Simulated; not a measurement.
# Mg7S8, r2SCAN: a self-consistent calculation at fixed positions

Program: an electronic-structure code (development build), plane waves with its own PAW datasets. The cell is a crystal's, with a point defect. It was generated, and needn't be a real material.

## Input

Lengths are in Å, energies in eV and positions fractional. Keys for the starting density, mixing and convergence are left out.

```yaml
crystal:
  lattice:
    - [0.0, 5.2294155, 5.2294155]
    - [5.2294155, 0.0, 5.2294155]
    - [5.2294155, 5.2294155, 0.0]
  atoms:
    - { symbol: Mg, position: [0.0, 0.0, 0.5] }
    - { symbol: Mg, position: [0.0, 0.5, 0.0] }
    - { symbol: Mg, position: [0.0, 0.5, 0.5] }
    - { symbol: Mg, position: [0.5, 0.0, 0.0] }
    - { symbol: Mg, position: [0.5, 0.0, 0.5] }
    - { symbol: Mg, position: [0.5, 0.5, 0.0] }
    - { symbol: Mg, position: [0.5, 0.5, 0.5] }
    - { symbol: S, position: [0.25, 0.25, 0.25] }
    - { symbol: S, position: [0.257910201, 0.257910201, 0.742089799], spin: 0.1667 }
    - { symbol: S, position: [0.257910201, 0.742089799, 0.257910201], spin: 0.1667 }
    - { symbol: S, position: [0.257910201, 0.742089799, 0.742089799], spin: 0.1667 }
    - { symbol: S, position: [0.742089799, 0.257910201, 0.257910201], spin: 0.1667 }
    - { symbol: S, position: [0.742089799, 0.257910201, 0.742089799], spin: 0.1667 }
    - { symbol: S, position: [0.742089799, 0.742089799, 0.257910201], spin: 0.1667 }
    - { symbol: S, position: [0.75, 0.75, 0.75] }
kpoints:
  mp_grid: { grid: [3, 3, 3], shift: [0.0, 0.0, 0.0] }
magnetization:
  spin_polarized: true
scf:
  occupations: { method: fermi_dirac }
hamiltonian:
  pseudopotentials: { kind: paw }
  xc: r2scan
basis:
  ecutwfc: 500
total_charge: -1
```

## Result

- Free energy: -20747.0386 eV per cell, -1383.1359 eV per atom (its zero depends on the PAW datasets)
- Energy extrapolated to zero smearing: -20746.9282 eV per cell
- Valence electrons: 119
- k-points at the start of the run: 4
- Spin: collinear, with every site's spin moment under 0.01 μB

Electrons near each atom are the smooth valence density's integral over a sphere (radii in Å: Mg 1.40, S 1.32). The spheres may overlap, only waves up to 11 Å⁻¹ are summed, and the values aren't ionic charges.

| Atom | Electrons |
|---|---|
| Mg 1 | 8.94 |
| Mg 2 | 8.94 |
| Mg 3 | 8.94 |
| Mg 4 | 8.94 |
| Mg 5 | 8.94 |
| Mg 6 | 8.94 |
| Mg 7 | 9.20 |
| S 8 | 5.50 |
| S 9 | 5.44 |
| S 10 | 5.44 |
| S 11 | 5.44 |
| S 12 | 5.44 |
| S 13 | 5.44 |
| S 14 | 5.44 |
| S 15 | 5.50 |

Long-wave Fourier components of the smooth valence density, as its integral over the cell times exp(-iG·r), in electrons:

| h k l | d, Å | Re | Im |
|---|---|---|---|
| 0 0 1 | 6.038 | -10.3 | 0.00 |
| 0 1 0 | 6.038 | -10.3 | 0.00 |
| 1 0 0 | 6.038 | -10.3 | 0.00 |
| 1 1 1 | 6.038 | -10.3 | 0.00 |
| 0 1 1 | 5.229 | -8.25 | 0.00 |
| 1 0 1 | 5.229 | -8.25 | 0.00 |
| 1 1 0 | 5.229 | -8.25 | 0.00 |
| 0 1 -1 | 3.698 | -7.46 | 0.00 |
| 1 0 -1 | 3.698 | -7.46 | 0.00 |
| 1 1 2 | 3.698 | -7.46 | 0.00 |
| 1 -1 0 | 3.698 | -7.46 | 0.00 |
| 1 2 1 | 3.698 | -7.46 | 0.00 |
| 2 1 1 | 3.698 | -7.46 | 0.00 |
| 1 1 -1 | 3.154 | -6.90 | 0.00 |

This state isn't known to be the ground state.
